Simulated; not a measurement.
# Ce2O6La2, PBE: a self-consistent calculation at fixed positions

Program: an electronic-structure code (development build), plane waves with its own PAW datasets. The cell is a known structure type with other elements put in, at an estimated volume. It was generated, and needn't be a real material.

## Input

Lengths are in Å, energies in eV and positions fractional. Keys for the starting density, mixing and convergence are left out.

```yaml
crystal:
  lattice:
    - [2.933672, 1.693759, 4.739689]
    - [-2.933672, 1.693759, 4.739689]
    - [0.0, -3.387508, 4.739689]
  atoms:
    - { symbol: Ce, position: [0.0, 0.0, 0.0] }
    - { symbol: Ce, position: [0.5, 0.5, 0.5] }
    - { symbol: O, position: [0.8048, 0.6952, 0.25] }
    - { symbol: O, position: [0.25, 0.8048, 0.6952] }
    - { symbol: O, position: [0.6952, 0.25, 0.8048] }
    - { symbol: O, position: [0.1952, 0.3048, 0.75] }
    - { symbol: O, position: [0.75, 0.1952, 0.3048] }
    - { symbol: O, position: [0.3048, 0.75, 0.1952] }
    - { symbol: La, position: [0.25, 0.25, 0.25] }
    - { symbol: La, position: [0.75, 0.75, 0.75] }
kpoints:
  mp_grid: { grid: [4, 4, 4], shift: [0.5, 0.5, 0.5] }
magnetization:
  spin_polarized: false
scf:
  occupations: { method: fermi_dirac, width: 0.015 }
  lower_state_search: "off"
hamiltonian:
  pseudopotentials: { kind: paw }
  xc: pbe
basis:
  ecutwfc: 420
```

## Result

- Free energy: -29066.9939 eV per cell, -2906.6994 eV per atom (its zero depends on the PAW datasets)
- Energy extrapolated to zero smearing: -29066.9849 eV per cell
- Valence electrons: 82
- k-points at the start of the run: 10
- Spin: not polarised

Electrons near each atom are the smooth valence density's integral over a sphere (radii in Å: Ce 1.40, O 0.95, La 1.40). The spheres may overlap, only waves up to 11 Å⁻¹ are summed, and the values aren't ionic charges.

| Atom | Electrons |
|---|---|
| Ce 1 | 10.33 |
| Ce 2 | 10.33 |
| O 3 | 5.79 |
| O 4 | 5.79 |
| O 5 | 5.79 |
| O 6 | 5.79 |
| O 7 | 5.79 |
| O 8 | 5.79 |
| La 9 | 8.22 |
| La 10 | 8.22 |

Long-wave Fourier components of the smooth valence density, as its integral over the cell times exp(-iG·r), in electrons:

| h k l | d, Å | Re | Im |
|---|---|---|---|
| 0 1 1 | 4.134 | 11.2 | 0.00 |
| 1 0 1 | 4.134 | 11.2 | 0.00 |
| 1 1 0 | 4.134 | 11.2 | 0.00 |
| 1 -1 0 | 2.934 | 6.88 | 0.00 |
| 0 1 -1 | 2.934 | 6.88 | 0.00 |
| 1 0 -1 | 2.934 | 6.88 | 0.00 |
| 1 1 2 | 2.913 | 8.77 | 0.00 |
| 1 2 1 | 2.913 | 8.77 | 0.00 |
| 2 1 1 | 2.913 | 8.77 | 0.00 |
| 0 1 2 | 2.494 | 10.4 | 0.00 |
| 1 0 2 | 2.494 | -10.4 | 0.00 |
| 2 0 1 | 2.494 | 10.4 | 0.00 |
| 0 2 1 | 2.494 | -10.4 | 0.00 |
| 2 1 0 | 2.494 | -10.4 | 0.00 |

This state isn't known to be the ground state.
